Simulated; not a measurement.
# KAlS2O8, PBE: a self-consistent calculation at fixed positions

Program: an electronic-structure code (development build), plane waves with its own PAW datasets. The cell is strained, with displaced atoms. It was generated, and needn't be a real material.

## Input

Lengths are in Å, energies in eV and positions fractional. Keys for the starting density, mixing and convergence are left out.

```yaml
crystal:
  lattice:
    - [4.723212, -0.006704, -0.024669]
    - [-2.367412, 4.071474, 0.013825]
    - [-0.041726, 0.002912, 7.927344]
  atoms:
    - { symbol: K, position: [0.032017, 0.995065, 0.004824] }
    - { symbol: Al, position: [0.031767, 0.025699, 0.512394] }
    - { symbol: S, position: [0.350928, 0.675454, 0.211438] }
    - { symbol: S, position: [0.679412, 0.333424, 0.772537] }
    - { symbol: O, position: [0.340294, 0.648197, 0.007064] }
    - { symbol: O, position: [0.690011, 0.328023, 0.997909] }
    - { symbol: O, position: [0.309251, 0.32517, 0.316509] }
    - { symbol: O, position: [0.635946, 0.012041, 0.322276] }
    - { symbol: O, position: [0.997309, 0.67729, 0.290221] }
    - { symbol: O, position: [0.364653, 0.332051, 0.678678] }
    - { symbol: O, position: [0.013742, 0.695471, 0.692504] }
    - { symbol: O, position: [0.687861, 0.030882, 0.678116] }
kpoints:
  mp_grid: { grid: [5, 5, 3], shift: [0.0, 0.5, 0.5] }
magnetization:
  spin_polarized: false
scf:
  occupations: { method: fermi_dirac }
  lower_state_search: "off"
hamiltonian:
  pseudopotentials: { kind: paw }
  xc: pbe
basis:
  ecutwfc: 420
```

## Result

- Free energy: -8411.0083 eV per cell, -700.9174 eV per atom (its zero depends on the PAW datasets)
- Energy extrapolated to zero smearing: -8411.0076 eV per cell
- Valence electrons: 72
- k-points at the start of the run: 38
- Spin: not polarised

Electrons near each atom are the smooth valence density's integral over a sphere (radii in Å: K 1.40, Al 1.40, S 1.32, O 0.95). The spheres may overlap, only waves up to 11 Å⁻¹ are summed, and the values aren't ionic charges.

| Atom | Electrons |
|---|---|
| K 1 | 7.94 |
| Al 2 | 1.98 |
| S 3 | 6.64 |
| S 4 | 6.79 |
| O 5 | 5.64 |
| O 6 | 5.48 |
| O 7 | 5.60 |
| O 8 | 5.57 |
| O 9 | 5.54 |
| O 10 | 5.72 |
| O 11 | 5.61 |
| O 12 | 5.71 |

Long-wave Fourier components of the smooth valence density, as the integral over the cell of the density times exp(-iG·r), in electrons:

| h k l | d, Å | Re | Im |
|---|---|---|---|
| 0 0 1 | 7.927 | 6.00 | -0.50 |
| 1 -1 0 | 4.090 | -2.14 | -2.38 |
| 1 0 0 | 4.080 | -1.25 | -1.12 |
| 0 1 0 | 4.068 | -0.16 | -1.20 |
| 0 0 2 | 3.963 | -10.1 | -2.47 |
| 1 -1 -1 | 3.649 | -6.25 | -0.82 |
| 1 0 -1 | 3.640 | 7.90 | -0.96 |
| 1 -1 1 | 3.621 | 5.28 | -0.34 |
| 0 1 1 | 3.620 | 3.96 | 1.80 |
| 0 1 -1 | 3.618 | -7.15 | 1.46 |
| 1 0 1 | 3.615 | -4.77 | -0.65 |
| 1 -1 -2 | 2.860 | 2.88 | 2.65 |
| 1 0 -2 | 2.855 | 2.53 | 0.02 |
| 0 1 2 | 2.840 | 4.36 | -0.64 |

This state isn't known to be the ground state.
